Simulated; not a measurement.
# HoBaCr2O5, a composed functional: a self-consistent calculation at fixed positions

Program: an electronic-structure code (development build), plane waves with its own PAW datasets. The cell is a known structure type with other elements put in, at an estimated volume. It was generated, and needn't be a real material.

## Input

Lengths are in Å, energies in eV and positions fractional. Keys for the starting density, mixing and convergence are left out.

```yaml
crystal:
  lattice:
    - [3.9833443, 0.0, 0.0]
    - [0.0, 3.96890131, 0.0]
    - [0.0, 0.0, 7.65906501]
  atoms:
    - { symbol: Ho, position: [0.0, 0.0, 0.5] }
    - { symbol: Ba, position: [0.0, 0.0, 0.0] }
    - { symbol: Cr, position: [0.5, 0.5, 0.26421] }
    - { symbol: Cr, position: [0.5, 0.5, 0.73579] }
    - { symbol: O, position: [0.5, 0.5, 0.0] }
    - { symbol: O, position: [0.5, 0.0, 0.3143] }
    - { symbol: O, position: [0.5, 0.0, 0.6857] }
    - { symbol: O, position: [0.0, 0.5, 0.3129] }
    - { symbol: O, position: [0.0, 0.5, 0.6871] }
kpoints:
  mp_grid: { grid: [5, 5, 3], shift: [0.5, 0.5, 0.5] }
magnetization:
  spin_polarized: false
scf:
  occupations: { method: fermi_dirac, width: 0.0234 }
  lower_state_search: "off"
hamiltonian:
  pseudopotentials: { kind: paw }
  xc: { exchange: b88, correlation: vwn5 }
basis:
  ecutwfc: 420
```

## Result

- Free energy: -27174.5682 eV per cell, -3019.3965 eV per atom (its zero depends on the PAW datasets)
- Energy extrapolated to zero smearing: -27174.5381 eV per cell
- Valence electrons: 89
- k-points at the start of the run: 18
- Spin: not polarised

Electrons near each atom are the smooth valence density's integral over a sphere (radii in Å: Ho 1.40, Ba 1.40, Cr 1.40, O 0.95). The spheres may overlap, only waves up to 11 Å⁻¹ are summed, and the values aren't ionic charges.

| Atom | Electrons |
|---|---|
| Ho 1 | 18.97 |
| Ba 2 | 7.40 |
| Cr 3 | 13.71 |
| Cr 4 | 13.71 |
| O 5 | 5.67 |
| O 6 | 5.70 |
| O 7 | 5.70 |
| O 8 | 5.70 |
| O 9 | 5.70 |

Long-wave Fourier components of the smooth valence density, as its integral over the cell times exp(-iG·r), in electrons:

| h k l | d, Å | Re | Im |
|---|---|---|---|
| 0 0 1 | 7.659 | -16.6 | 0.00 |
| 1 0 0 | 3.983 | -5.70 | 0.00 |
| 0 1 0 | 3.969 | -5.72 | 0.00 |
| 0 0 2 | 3.829 | -9.51 | 0.00 |
| 1 0 1 | 3.534 | -13.6 | 0.00 |
| 1 0 -1 | 3.534 | -13.6 | 0.00 |
| 0 1 1 | 3.524 | -13.8 | 0.00 |
| 0 1 -1 | 3.524 | -13.8 | 0.00 |
| 1 1 0 | 2.812 | 20.9 | 0.00 |
| 1 -1 0 | 2.812 | 20.9 | 0.00 |
| 1 0 2 | 2.761 | 28.8 | 0.00 |
| 1 0 -2 | 2.761 | 28.8 | 0.00 |
| 0 1 2 | 2.756 | 28.9 | 0.00 |
| 0 1 -2 | 2.756 | 28.9 | 0.00 |

This state isn't known to be the ground state.
